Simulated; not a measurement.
# Ni2S2Tl, LDA: a self-consistent calculation at fixed positions

Program: an electronic-structure code (development build), plane waves with its own PAW datasets. The cell is a crystal's, with a point defect. It was generated, and needn't be a real material.

## Input

Lengths are in Å, energies in eV and positions fractional. Keys for the starting density, mixing and convergence are left out.

```yaml
crystal:
  lattice:
    - [0.014016, 3.760858, -0.015115]
    - [3.833025, 0.014016, -0.042482]
    - [1.995052, 1.912887, -6.114539]
  atoms:
    - { symbol: Ni, position: [0.758163, 0.255011, 0.507275], spin: 2, spin_axis: [-0.46726, -0.53873, 0.70103] }
    - { symbol: S, position: [0.237955, 0.746533, 0.506827] }
    - { symbol: Ni, position: [0.36367, 0.364544, 0.285673], spin: 2, spin_axis: [0.60491, -0.79602, 0.02079] }
    - { symbol: S, position: [0.621389, 0.62722, 0.718954] }
    - { symbol: Tl, position: [0.007207, 0.005992, 0.994249] }
kpoints:
  mp_grid: { grid: [5, 5, 3], shift: [0.5, 0.5, 0.5] }
magnetization:
  noncollinear: true
  spin_orbit: false
scf:
  occupations: { method: fermi_dirac }
hamiltonian:
  pseudopotentials: { kind: paw }
  xc: lda
basis:
  ecutwfc: 420
```

## Result

- Free energy: -24430.5233 eV per cell, -4886.1047 eV per atom (its zero depends on the PAW datasets)
- Energy extrapolated to zero smearing: -24430.4524 eV per cell
- Valence electrons: 61
- k-points at the start of the run: 38
- Spin: spinor wavefunctions, with every site's spin moment under 0.01 μB

Electrons near each atom are the smooth valence density's integral over a sphere (radii in Å: Ni 1.38, S 1.32, Tl 1.40). The spheres may overlap, only waves up to 11 Å⁻¹ are summed, and the values aren't ionic charges.

| Atom | Electrons |
|---|---|
| Ni 1 | 17.80 |
| S 2 | 5.41 |
| Ni 3 | 17.62 |
| S 4 | 5.42 |
| Tl 5 | 11.20 |

Long-wave Fourier components of the smooth valence density, as its integral over the cell times exp(-iG·r), in electrons:

| h k l | d, Å | Re | Im |
|---|---|---|---|
| 0 0 1 | 6.084 | -15.2 | -10.2 |
| 0 1 1 | 3.679 | -1.21 | 20.7 |
| 0 1 0 | 3.632 | -4.35 | -20.5 |
| 1 0 1 | 3.601 | -3.78 | -2.38 |
| 1 0 0 | 3.585 | -2.82 | 2.23 |
| 0 0 2 | 3.042 | 8.42 | 4.09 |
| 0 1 2 | 2.818 | 19.2 | -6.42 |
| 1 0 2 | 2.769 | 22.2 | 15.2 |
| 0 1 -1 | 2.755 | 19.5 | 5.47 |
| 1 0 -1 | 2.747 | 19.1 | -16.2 |
| 1 1 1 | 2.694 | 6.08 | 0.57 |
| 1 -1 0 | 2.675 | 6.01 | 0.24 |
| 1 1 2 | 2.483 | 14.8 | -12.3 |
| 1 -1 -1 | 2.458 | 16.1 | 10.5 |

This state isn't known to be the ground state.
